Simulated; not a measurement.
# C3H4, r2SCAN: a self-consistent calculation at fixed positions

Program: an electronic-structure code (development build), plane waves with its own PAW datasets. The system is an isolated atom, molecule or cluster in a periodic box.

## Input

Lengths are in Å, energies in eV and positions fractional. Keys for the starting density, mixing and convergence are left out.

```yaml
crystal:
  lattice:
    - [12.44138, 0.0, 0.0]
    - [0.0, 10.996611, 0.0]
    - [0.0, 0.0, 10.349606]
  atoms:
    - { symbol: C, position: [0.60049961, 0.477770402, 0.480724923], spin: 0.3333 }
    - { symbol: C, position: [0.50141921, 0.533070633, 0.528390107], spin: 0.3333 }
    - { symbol: C, position: [0.417162667, 0.574623707, 0.566176603], spin: 0.3333 }
    - { symbol: H, position: [0.660454941, 0.47380824, 0.555452358], spin: 0.0 }
    - { symbol: H, position: [0.588258805, 0.388033489, 0.444981011], spin: 0.0 }
    - { symbol: H, position: [0.631146573, 0.534125476, 0.403000846], spin: 0.0 }
    - { symbol: H, position: [0.339545059, 0.611966511, 0.596999154], spin: 0.0 }
kpoints:
  mp_grid: { grid: [1, 1, 1], shift: [0.0, 0.0, 0.0] }
magnetization:
  spin_polarized: true
scf:
  occupations: { method: fermi_dirac }
hamiltonian:
  pseudopotentials: { kind: paw }
  xc: r2scan
basis:
  ecutwfc: 500
total_charge: 1
```

## Result

- Free energy: -809.0042 eV per cell, -115.5720 eV per atom (its zero depends on the PAW datasets)
- Energy extrapolated to zero smearing: -809.0024 eV per cell
- Valence electrons: 15
- k-points at the start of the run: 1
- Spin: collinear
- Total spin moment of the cell: about 1.0 μB

Electrons near each atom are the smooth valence density's integral over a sphere (radii in Å: C 1.06, H 0.66). The spheres may overlap, only waves up to 11 Å⁻¹ are summed, and the values aren't ionic charges. The spin moments are the program's own, from other spheres that don't overlap.

| Atom | Electrons | Spin moment, μB |
|---|---|---|
| C 1 | 4.72 | 0.01 |
| C 2 | 4.44 | 0.09 |
| C 3 | 4.33 | 0.12 |
| H 4 | 0.86 | 0.01 |
| H 5 | 0.88 | 0.00 |
| H 6 | 0.83 | 0.03 |
| H 7 | 0.79 | -0.01 |

Long-wave Fourier components of the smooth valence density, as its integral over the cell times exp(-iG·r), in electrons:

| h k l | d, Å | Re | Im |
|---|---|---|---|
| 1 0 0 | 12.441 | -12.2 | 1.62 |
| 0 1 0 | 10.997 | -13.5 | 1.85 |
| 0 0 1 | 10.350 | -13.6 | 1.61 |
| 1 1 0 | 8.239 | 12.8 | -3.32 |
| 1 -1 0 | 8.239 | 9.30 | -0.19 |
| 1 0 1 | 7.957 | 12.7 | -2.98 |
| 1 0 -1 | 7.957 | 9.59 | -0.29 |
| 0 1 1 | 7.537 | 11.2 | -2.89 |
| 0 1 -1 | 7.537 | 13.5 | -0.20 |
| 1 1 1 | 6.446 | -12.0 | 4.69 |
| 1 1 -1 | 6.446 | -11.3 | 1.43 |
| 1 -1 1 | 6.446 | -10.8 | 1.05 |
| 1 -1 -1 | 6.446 | -6.29 | -0.24 |
| 2 0 0 | 6.221 | 5.83 | -2.09 |

This state isn't known to be the ground state.
